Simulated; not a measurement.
# Ag4Rh4Sb4, PBE: a self-consistent calculation at fixed positions

Program: an electronic-structure code (development build), plane waves with its own PAW datasets. The cell is a known structure type with other elements put in, then strained and with its atoms displaced. It was generated, and needn't be a real material.

## Input

Lengths are in Å, energies in eV and positions fractional. Keys for the starting density, mixing and convergence are left out.

```yaml
crystal:
  lattice:
    - [7.006039, -0.006403, -0.007015]
    - [-0.003987, 4.371626, -0.003302]
    - [-0.007433, -0.005619, 7.427356]
  atoms:
    - { symbol: Ag, position: [0.005796, 0.192272, 0.709543] }
    - { symbol: Ag, position: [0.495596, 0.709051, 0.241833] }
    - { symbol: Ag, position: [0.503925, 0.205383, 0.788143] }
    - { symbol: Ag, position: [0.948138, 0.733909, 0.278526] }
    - { symbol: Rh, position: [0.307928, 0.208306, 0.411555] }
    - { symbol: Rh, position: [0.21603, 0.781989, 0.92161] }
    - { symbol: Rh, position: [0.792444, 0.221392, 0.05552] }
    - { symbol: Rh, position: [0.677598, 0.711452, 0.588516] }
    - { symbol: Sb, position: [0.167726, 0.191227, 0.109202] }
    - { symbol: Sb, position: [0.310621, 0.740222, 0.621517] }
    - { symbol: Sb, position: [0.746444, 0.253137, 0.423371] }
    - { symbol: Sb, position: [0.820603, 0.730035, 0.935001] }
kpoints:
  mp_grid: { grid: [3, 4, 3], shift: [0.0, 0.5, 0.5] }
magnetization:
  spin_polarized: false
scf:
  occupations: { method: fermi_dirac }
  lower_state_search: "off"
hamiltonian:
  pseudopotentials: { kind: paw }
  xc: pbe
basis:
  ecutwfc: 420
```

## Result

- Free energy: -81909.7023 eV per cell, -6825.8085 eV per atom (its zero depends on the PAW datasets)
- Energy extrapolated to zero smearing: -81909.6040 eV per cell
- Valence electrons: 204
- k-points at the start of the run: 18
- Spin: not polarised

Electrons near each atom are the smooth valence density's integral over a sphere (radii in Å: Ag 1.40, Rh 1.40, Sb 1.40). The spheres may overlap, only waves up to 11 Å⁻¹ are summed, and the values aren't ionic charges.

| Atom | Electrons |
|---|---|
| Ag 1 | 18.03 |
| Ag 2 | 17.99 |
| Ag 3 | 18.06 |
| Ag 4 | 18.14 |
| Rh 5 | 16.32 |
| Rh 6 | 16.65 |
| Rh 7 | 16.65 |
| Rh 8 | 16.46 |
| Sb 9 | 13.44 |
| Sb 10 | 13.42 |
| Sb 11 | 13.29 |
| Sb 12 | 13.47 |

Long-wave Fourier components of the smooth valence density, as its integral over the cell times exp(-iG·r), in electrons:

| h k l | d, Å | Re | Im |
|---|---|---|---|
| 0 0 1 | 7.427 | 0.54 | 1.20 |
| 1 0 0 | 7.006 | 1.13 | 5.52 |
| 1 0 -1 | 5.101 | 12.6 | 3.84 |
| 1 0 1 | 5.091 | 21.9 | -4.45 |
| 0 1 0 | 4.372 | 11.5 | 1.69 |
| 0 1 -1 | 3.770 | -3.28 | -6.75 |
| 0 1 1 | 3.765 | 15.8 | 8.93 |
| 0 0 2 | 3.714 | -10.1 | 1.18 |
| 1 -1 0 | 3.712 | 6.65 | -4.87 |
| 1 1 0 | 3.706 | 5.81 | -16.2 |
| 2 0 0 | 3.503 | -13.4 | 12.7 |
| 1 -1 1 | 3.321 | -10.4 | -14.8 |
| 1 -1 -1 | 3.320 | -9.78 | 4.54 |
| 1 1 -1 | 3.319 | 10.5 | -0.50 |

This state isn't known to be the ground state.
